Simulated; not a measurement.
# La2O6Mn, r2SCAN +U: a self-consistent calculation at fixed positions

Program: an electronic-structure code (development build), plane waves with its own PAW datasets. The cell is a crystal's, with a point defect. It was generated, and needn't be a real material.

## Input

Lengths are in Å, energies in eV and positions fractional. Keys for the starting density, mixing and convergence are left out.

```yaml
crystal:
  lattice:
    - [3.950524, 0.010066, -4.017898]
    - [0.061274, 3.948153, 0.051208]
    - [3.889613, 0.112482, 3.956987]
  atoms:
    - { symbol: La, position: [0.995089, 0.020028, 0.988836] }
    - { symbol: La, position: [0.510538, 0.997822, 0.493772] }
    - { symbol: O, position: [0.251678, 0.504979, 0.255177] }
    - { symbol: O, position: [0.741959, 0.507848, 0.716839] }
    - { symbol: O, position: [0.253364, 0.480722, 0.750948] }
    - { symbol: O, position: [0.743256, 0.49425, 0.26683] }
    - { symbol: O, position: [0.988224, 0.008638, 0.503098] }
    - { symbol: O, position: [0.49012, 0.998585, 0.003182] }
    - { symbol: Mn, position: [0.009688, 0.510054, 0.487868] }
kpoints:
  mp_grid: { grid: [3, 5, 3], shift: [0.5, 0.5, 0.5] }
magnetization:
  spin_polarized: true
scf:
  occupations: { method: methfessel_paxton, width: 0.0673 }
hamiltonian:
  pseudopotentials: { kind: paw }
  xc: r2scan
  hubbard:
    projectors: all-electron-ortho-atomic
    sites: [{ species: Mn, l: d, u_eff: 1.11 }]
basis:
  ecutwfc: 500
```

## Result

- Free energy: -19850.3550 eV per cell, -2205.5950 eV per atom (its zero depends on the PAW datasets)
- Energy extrapolated to zero smearing: -19850.3547 eV per cell
- Valence electrons: 73
- k-points at the start of the run: 23
- Spin: collinear
- Total spin moment of the cell: about 1.0 μB

Electrons near each atom are the smooth valence density's integral over a sphere (radii in Å: La 1.40, O 0.95, Mn 1.40). The spheres may overlap, only waves up to 11 Å⁻¹ are summed, and the values aren't ionic charges. The spin moments are the program's own, from other spheres that don't overlap.

| Atom | Electrons | Spin moment, μB |
|---|---|---|
| La 1 | 7.97 | 0.03 |
| La 2 | 8.01 | 0.03 |
| O 3 | 5.60 | -0.15 |
| O 4 | 5.58 | -0.30 |
| O 5 | 5.55 | -0.30 |
| O 6 | 5.57 | -0.33 |
| O 7 | 5.71 | -0.07 |
| O 8 | 5.34 | -1.03 |
| Mn 9 | 15.34 | 2.74 |

Eigenvalues of the Hubbard occupation matrices (spin up; spin down):

- Mn 9 3d: 0.53 0.60 0.97 0.99 0.99; 0.12 0.12 0.13 0.27 0.33

Long-wave Fourier components of the smooth valence density, as its integral over the cell times exp(-iG·r), in electrons:

| h k l | d, Å | Re | Im |
|---|---|---|---|
| 1 0 0 | 5.634 | 12.3 | 0.00 |
| 0 0 1 | 5.544 | -14.9 | -0.83 |
| 1 0 -1 | 3.986 | -10.2 | -1.55 |
| 0 1 0 | 3.946 | -10.5 | -0.54 |
| 1 0 1 | 3.918 | -10.3 | -1.82 |
| 0 1 1 | 3.278 | 12.5 | 0.01 |
| 1 1 0 | 3.238 | -10.4 | 0.90 |
| 1 -1 0 | 3.226 | -9.53 | 1.40 |
| 0 1 -1 | 3.155 | 11.4 | -2.04 |
| 1 -1 -1 | 2.842 | 8.38 | -1.69 |
| 1 1 1 | 2.825 | 8.34 | -0.55 |
| 2 0 0 | 2.817 | 8.00 | -0.85 |
| 0 0 2 | 2.772 | 8.20 | 1.40 |
| 1 1 -1 | 2.768 | 7.82 | -1.24 |

This state isn't known to be the ground state.
